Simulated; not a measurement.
# SrZrO3K2P2Cu2, r2SCAN +U: a self-consistent calculation at fixed positions

Program: an electronic-structure code (development build), plane waves with its own PAW datasets. The cell is a stack of two films. It was generated, and needn't be a real material.

## Input

Lengths are in Å, energies in eV and positions fractional. Keys for the starting density, mixing and convergence are left out.

```yaml
crystal:
  lattice:
    - [4.147953, 0.00262, 0.053977]
    - [0.00262, 4.015471, -0.024028]
    - [0.162066, -0.072143, 12.449861]
  atoms:
    - { symbol: Sr, position: [0.302574, 0.891507, 0.236043], spin: 0.0 }
    - { symbol: Zr, position: [0.810355, 0.365975, 0.080433], spin: 0.0 }
    - { symbol: O, position: [0.83184, 0.363853, 0.227209], spin: 0.0 }
    - { symbol: O, position: [0.317522, 0.393992, 0.07319], spin: 0.0 }
    - { symbol: O, position: [0.810415, 0.873002, 0.07541], spin: 0.0 }
    - { symbol: K, position: [0.743069, 0.413216, 0.796479], spin: 0.0 }
    - { symbol: K, position: [0.26899, 0.929029, 0.610764], spin: 0.0 }
    - { symbol: P, position: [0.748475, 0.447667, 0.498313], spin: 0.0 }
    - { symbol: P, position: [0.262271, 0.921702, 0.901487], spin: 0.0 }
    - { symbol: Cu, position: [0.750664, 0.911345, 0.390117], spin: 1.0 }
    - { symbol: Cu, position: [0.272592, 0.419005, 0.388301], spin: 1.0 }
kpoints:
  mp_grid: { grid: [4, 5, 2], shift: [0.0, 0.5, 0.0] }
magnetization:
  spin_polarized: true
scf:
  occupations: { method: fermi_dirac }
hamiltonian:
  pseudopotentials: { kind: paw }
  xc: r2scan
  hubbard: { projectors: atomic, sites: [{ species: Cu, l: d, u_eff: 4.95 }] }
basis:
  ecutwfc: 500
```

## Result

- Free energy: -27324.9251 eV per cell, -2484.0841 eV per atom (its zero depends on the PAW datasets)
- Energy extrapolated to zero smearing: -27324.9016 eV per cell
- Valence electrons: 106
- k-points at the start of the run: 22
- Spin: collinear
- Total spin moment of the cell: about 2.1 μB

Electrons near each atom are the smooth valence density's integral over a sphere (radii in Å: Sr 1.40, Zr 1.40, O 0.95, K 1.40, P 1.39, Cu 1.40). The spheres may overlap, only waves up to 11 Å⁻¹ are summed, and the values aren't ionic charges. The spin moments are the program's own, from other spheres that don't overlap.

| Atom | Electrons | Spin moment, μB |
|---|---|---|
| Sr 1 | 8.08 | 0.00 |
| Zr 2 | 10.92 | -0.01 |
| O 3 | 5.75 | 0.01 |
| O 4 | 5.73 | 0.12 |
| O 5 | 5.80 | 0.10 |
| K 6 | 7.89 | 0.05 |
| K 7 | 7.88 | 0.01 |
| P 8 | 4.52 | 0.00 |
| P 9 | 4.02 | 1.16 |
| Cu 10 | 18.48 | 0.00 |
| Cu 11 | 18.41 | 0.00 |

Long-wave Fourier components of the smooth valence density, as its integral over the cell times exp(-iG·r), in electrons:

| h k l | d, Å | Re | Im |
|---|---|---|---|
| 0 0 1 | 12.446 | -11.4 | -33.6 |
| 0 0 2 | 6.223 | 5.58 | 15.1 |
| 0 0 3 | 4.149 | 8.55 | -31.8 |
| 1 0 0 | 4.147 | -0.34 | 6.30 |
| 0 1 0 | 4.015 | -4.55 | -4.70 |
| 1 0 1 | 3.965 | 6.46 | 6.12 |
| 1 0 -1 | 3.904 | 2.47 | 8.66 |
| 0 1 -1 | 3.835 | -4.10 | -7.85 |
| 0 1 1 | 3.808 | -7.34 | -4.46 |
| 1 0 2 | 3.493 | -0.51 | -3.63 |
| 1 0 -2 | 3.410 | 0.87 | 4.51 |
| 0 1 -2 | 3.392 | 1.82 | 2.50 |
| 0 1 2 | 3.356 | -1.89 | -1.27 |
| 0 0 4 | 3.111 | -27.4 | -5.49 |

This state isn't known to be the ground state.
